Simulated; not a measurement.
# Hf10Sn6, a composed functional: a self-consistent calculation at fixed positions

Program: an electronic-structure code (development build), plane waves with its own PAW datasets. The cell is disordered. It was generated, and needn't be a real material.

## Input

Lengths are in Å, energies in eV and positions fractional. Keys for the starting density, mixing and convergence are left out.

```yaml
crystal:
  lattice:
    - [6.428121, -0.07462, -1.492288]
    - [-0.647055, 7.678466, -1.066735]
    - [0.19116, -0.209544, 7.384184]
  atoms:
    - { symbol: Hf, position: [0.862554, 0.618754, 0.615881] }
    - { symbol: Hf, position: [0.507373, 0.686287, 0.91729] }
    - { symbol: Hf, position: [0.540868, 0.212838, 0.744565] }
    - { symbol: Hf, position: [0.204992, 0.94954, 0.995194] }
    - { symbol: Sn, position: [0.726103, 0.021804, 0.010765] }
    - { symbol: Sn, position: [0.956473, 0.945082, 0.307583] }
    - { symbol: Sn, position: [0.793106, 0.52164, 0.216368] }
    - { symbol: Sn, position: [0.754052, 0.265394, 0.470535] }
    - { symbol: Sn, position: [0.442105, 0.489708, 0.551817] }
    - { symbol: Sn, position: [0.398853, 0.087964, 0.364539] }
    - { symbol: Hf, position: [0.567304, 0.778579, 0.346297] }
    - { symbol: Hf, position: [0.086945, 0.299626, 0.310487] }
    - { symbol: Hf, position: [0.887684, 0.006522, 0.671905] }
    - { symbol: Hf, position: [0.427714, 0.310145, 0.109038] }
    - { symbol: Hf, position: [0.137165, 0.358386, 0.751663] }
    - { symbol: Hf, position: [0.158866, 0.605594, 0.115368] }
kpoints:
  mp_grid: { grid: [3, 3, 3], shift: [0.5, 0.5, 0.5] }
magnetization:
  spin_polarized: false
scf:
  occupations: { method: fermi_dirac }
  lower_state_search: "off"
hamiltonian:
  pseudopotentials: { kind: paw }
  xc: { exchange: r2scan, correlation: pbesol }
basis:
  ecutwfc: 500
```

## Result

- Free energy: -193728.0433 eV per cell, -12108.0027 eV per atom (its zero depends on the PAW datasets)
- Energy extrapolated to zero smearing: -193727.8441 eV per cell
- Valence electrons: 344
- k-points at the start of the run: 14
- Spin: not polarised

Electrons near each atom are the smooth valence density's integral over a sphere (radii in Å: Hf 1.40, Sn 1.40). The spheres may overlap, only waves up to 11 Å⁻¹ are summed, and the values aren't ionic charges.

| Atom | Electrons |
|---|---|
| Hf 1 | 24.01 |
| Hf 2 | 23.92 |
| Hf 3 | 24.14 |
| Hf 4 | 23.98 |
| Sn 5 | 12.56 |
| Sn 6 | 12.59 |
| Sn 7 | 12.74 |
| Sn 8 | 12.86 |
| Sn 9 | 12.64 |
| Sn 10 | 12.84 |
| Hf 11 | 24.12 |
| Hf 12 | 24.25 |
| Hf 13 | 24.17 |
| Hf 14 | 24.18 |
| Hf 15 | 24.05 |
| Hf 16 | 24.04 |

Long-wave Fourier components of the smooth valence density, as its integral over the cell times exp(-iG·r), in electrons:

| h k l | d, Å | Re | Im |
|---|---|---|---|
| 0 1 0 | 7.633 | -11.9 | -19.7 |
| 0 0 1 | 7.117 | 7.30 | -7.88 |
| 1 0 0 | 6.434 | -8.63 | -5.25 |
| 0 1 -1 | 5.759 | -6.14 | 12.0 |
| 1 0 -1 | 5.380 | -0.34 | -54.7 |
| 1 -1 0 | 5.176 | 27.5 | 19.5 |
| 0 1 1 | 4.786 | 18.1 | 22.4 |
| 1 1 0 | 4.698 | -19.9 | 14.4 |
| 1 1 -1 | 4.520 | 48.2 | -2.26 |
| 1 0 1 | 4.334 | -41.9 | -49.7 |
| 1 -1 -1 | 4.284 | -14.7 | -14.2 |
| 1 -1 1 | 4.094 | -8.01 | -0.44 |
| 0 2 0 | 3.816 | -11.9 | -4.98 |
| 0 2 -1 | 3.654 | -10.5 | -10.5 |

This state isn't known to be the ground state.
